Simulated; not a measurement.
# CuMg15S16, PBE: a self-consistent calculation at fixed positions

Program: an electronic-structure code (development build), plane waves with its own PAW datasets. The cell is a crystal's, with a point defect. It was generated, and needn't be a real material.

## Input

Lengths are in Å, energies in eV and positions fractional. Keys for the starting density, mixing and convergence are left out.

```yaml
crystal:
  lattice:
    - [-5.18818131, 5.18818131, 5.18818131]
    - [5.18818131, -5.18818131, 5.18818131]
    - [5.18818131, 5.18818131, -5.18818131]
  atoms:
    - { symbol: Cu, position: [0.0, 0.0, 0.0], spin: 2.0 }
    - { symbol: Mg, position: [0.0, 0.25, 0.75] }
    - { symbol: Mg, position: [0.0, 0.5, 0.5] }
    - { symbol: Mg, position: [0.0, 0.75, 0.25] }
    - { symbol: Mg, position: [0.25, 0.0, 0.75] }
    - { symbol: Mg, position: [0.25, 0.25, 0.5] }
    - { symbol: Mg, position: [0.25, 0.5, 0.25] }
    - { symbol: Mg, position: [0.25, 0.75, 0.0] }
    - { symbol: Mg, position: [0.5, 0.0, 0.5] }
    - { symbol: Mg, position: [0.5, 0.25, 0.25] }
    - { symbol: Mg, position: [0.5, 0.5, 0.0] }
    - { symbol: Mg, position: [0.5, 0.75, 0.75] }
    - { symbol: Mg, position: [0.75, 0.0, 0.25] }
    - { symbol: Mg, position: [0.75, 0.25, 0.0] }
    - { symbol: Mg, position: [0.75, 0.5, 0.75] }
    - { symbol: Mg, position: [0.75, 0.75, 0.5] }
    - { symbol: S, position: [0.5, 0.5, 0.5] }
    - { symbol: S, position: [0.5, 0.75, 0.25] }
    - { symbol: S, position: [0.5, 0.0, 0.0] }
    - { symbol: S, position: [0.5, 0.25, 0.75] }
    - { symbol: S, position: [0.75, 0.5, 0.25] }
    - { symbol: S, position: [0.749133902, 0.749133902, 0.0] }
    - { symbol: S, position: [0.749133902, 0.0, 0.749133902] }
    - { symbol: S, position: [0.75, 0.25, 0.5] }
    - { symbol: S, position: [0.0, 0.5, 0.0] }
    - { symbol: S, position: [0.0, 0.749133902, 0.749133902] }
    - { symbol: S, position: [0.0, 0.0, 0.5] }
    - { symbol: S, position: [0.0, 0.250866098, 0.250866098] }
    - { symbol: S, position: [0.25, 0.5, 0.75] }
    - { symbol: S, position: [0.25, 0.75, 0.5] }
    - { symbol: S, position: [0.250866098, 0.0, 0.250866098] }
    - { symbol: S, position: [0.250866098, 0.250866098, 0.0] }
kpoints:
  mp_grid: { grid: [3, 3, 3], shift: [0.5, 0.5, 0.5] }
magnetization:
  spin_polarized: true
scf:
  occupations: { method: fermi_dirac, width: 0.0143 }
hamiltonian:
  pseudopotentials: { kind: paw }
  xc: pbe
basis:
  ecutwfc: 420
total_charge: 1
```

## Result

- Free energy: -49964.3915 eV per cell, -1561.3872 eV per atom (its zero depends on the PAW datasets)
- Energy extrapolated to zero smearing: -49964.3904 eV per cell
- Valence electrons: 264
- k-points at the start of the run: 4
- Spin: collinear

Electrons near each atom are the smooth valence density's integral over a sphere (radii in Å: Cu 1.40, Mg 1.40, S 1.32). The spheres may overlap, only waves up to 11 Å⁻¹ are summed, and the values aren't ionic charges. The spin moments are the program's own, from other spheres that don't overlap.

| Atom | Electrons | Spin moment, μB |
|---|---|---|
| Cu 1 | 18.10 | 0.50 |
| Mg 2 | 8.95 | 0.00 |
| Mg 3 | 8.95 | 0.01 |
| Mg 4 | 8.95 | 0.00 |
| Mg 5 | 8.95 | 0.00 |
| Mg 6 | 8.95 | 0.00 |
| Mg 7 | 8.95 | 0.00 |
| Mg 8 | 8.95 | 0.00 |
| Mg 9 | 8.95 | 0.01 |
| Mg 10 | 8.95 | 0.00 |
| Mg 11 | 8.95 | 0.01 |
| Mg 12 | 8.95 | 0.00 |
| Mg 13 | 8.95 | 0.00 |
| Mg 14 | 8.95 | 0.00 |
| Mg 15 | 8.95 | 0.00 |
| Mg 16 | 8.95 | 0.00 |
| S 17 | 5.47 | 0.01 |
| S 18 | 5.46 | 0.05 |
| S 19 | 5.47 | 0.01 |
| S 20 | 5.46 | 0.05 |
| S 21 | 5.46 | 0.05 |
| S 22 | 5.41 | 0.12 |
| S 23 | 5.41 | 0.12 |
| S 24 | 5.46 | 0.05 |
| S 25 | 5.47 | 0.01 |
| S 26 | 5.41 | 0.12 |
| S 27 | 5.47 | 0.01 |
| S 28 | 5.41 | 0.12 |
| S 29 | 5.46 | 0.05 |
| S 30 | 5.46 | 0.05 |
| S 31 | 5.41 | 0.12 |
| S 32 | 5.41 | 0.12 |

Long-wave Fourier components of the smooth valence density, as its integral over the cell times exp(-iG·r), in electrons:

| h k l | d, Å | Re | Im |
|---|---|---|---|
| 1 0 0 | 7.337 | 8.66 | 0.00 |
| 0 0 1 | 7.337 | 8.66 | 0.00 |
| 0 1 0 | 7.337 | 8.66 | 0.00 |
| 0 1 -1 | 7.337 | 8.66 | 0.00 |
| 1 0 -1 | 7.337 | 8.66 | 0.00 |
| 1 -1 0 | 7.337 | 8.66 | 0.00 |
| 1 1 -1 | 5.188 | 8.39 | 0.00 |
| 1 -1 1 | 5.188 | 8.39 | 0.00 |
| 1 -1 -1 | 5.188 | 8.39 | 0.00 |
| 0 1 1 | 4.236 | 8.20 | 0.00 |
| 0 1 -2 | 4.236 | 8.20 | 0.00 |
| 0 2 -1 | 4.236 | 8.20 | 0.00 |
| 1 0 1 | 4.236 | 8.20 | 0.00 |
| 1 0 -2 | 4.236 | 8.20 | 0.00 |

This state isn't known to be the ground state.
